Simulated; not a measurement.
# AuY, PBE: a self-consistent calculation at fixed positions

Program: an electronic-structure code (development build), plane waves with its own PAW datasets. The cell is a crystal's, with a point defect. It was generated, and needn't be a real material.

## Input

Lengths are in Å, energies in eV and positions fractional. Keys for the starting density, mixing and convergence are left out.

```yaml
crystal:
  lattice:
    - [-0.00962, 3.342278, 3.338102]
    - [3.394926, 0.007894, 3.320588]
    - [3.43149, 3.361328, -0.02867]
  atoms:
    - { symbol: Au, position: [0.269817, 0.239683, 0.226511] }
    - { symbol: "Y", position: [0.52727, 0.482718, 0.497644] }
kpoints:
  mp_grid: { grid: [5, 5, 5], shift: [0.0, 0.0, 0.0] }
magnetization:
  spin_polarized: false
scf:
  occupations: { method: fermi_dirac }
  lower_state_search: "off"
hamiltonian:
  pseudopotentials: { kind: paw }
  xc: pbe
basis:
  ecutwfc: 420
```

## Result

- Free energy: -16998.4356 eV per cell, -8499.2178 eV per atom (its zero depends on the PAW datasets)
- Energy extrapolated to zero smearing: -16998.4212 eV per cell
- Valence electrons: 30
- k-points at the start of the run: 63
- Spin: not polarised

Electrons near each atom are the smooth valence density's integral over a sphere (radii in Å: Au 1.40, Y 1.40). The spheres may overlap, only waves up to 11 Å⁻¹ are summed, and the values aren't ionic charges.

| Atom | Electrons |
|---|---|
| Au 1 | 17.86 |
| Y 2 | 8.72 |

Long-wave Fourier components of the smooth valence density, as its integral over the cell times exp(-iG·r), in electrons:

| h k l | d, Å | Re | Im |
|---|---|---|---|
| 0 0 1 | 3.923 | -4.50 | -14.1 |
| 1 0 0 | 3.893 | -8.21 | -12.9 |
| 1 1 1 | 3.879 | -7.78 | 14.3 |
| 0 1 0 | 3.867 | -5.57 | -14.7 |
| 0 1 1 | 3.418 | -6.81 | -2.01 |
| 1 0 1 | 3.348 | -7.03 | -1.20 |
| 1 1 0 | 3.343 | -6.95 | 0.39 |
| 1 0 -1 | 2.406 | 12.8 | -3.21 |
| 1 1 2 | 2.401 | 12.9 | 2.01 |
| 1 -1 0 | 2.382 | 12.7 | -2.80 |
| 1 2 1 | 2.374 | 12.9 | 1.62 |
| 0 1 -1 | 2.370 | 12.9 | -0.38 |
| 2 1 1 | 2.362 | 12.8 | -1.18 |
| 0 1 2 | 2.066 | -5.60 | 6.47 |

This state isn't known to be the ground state.
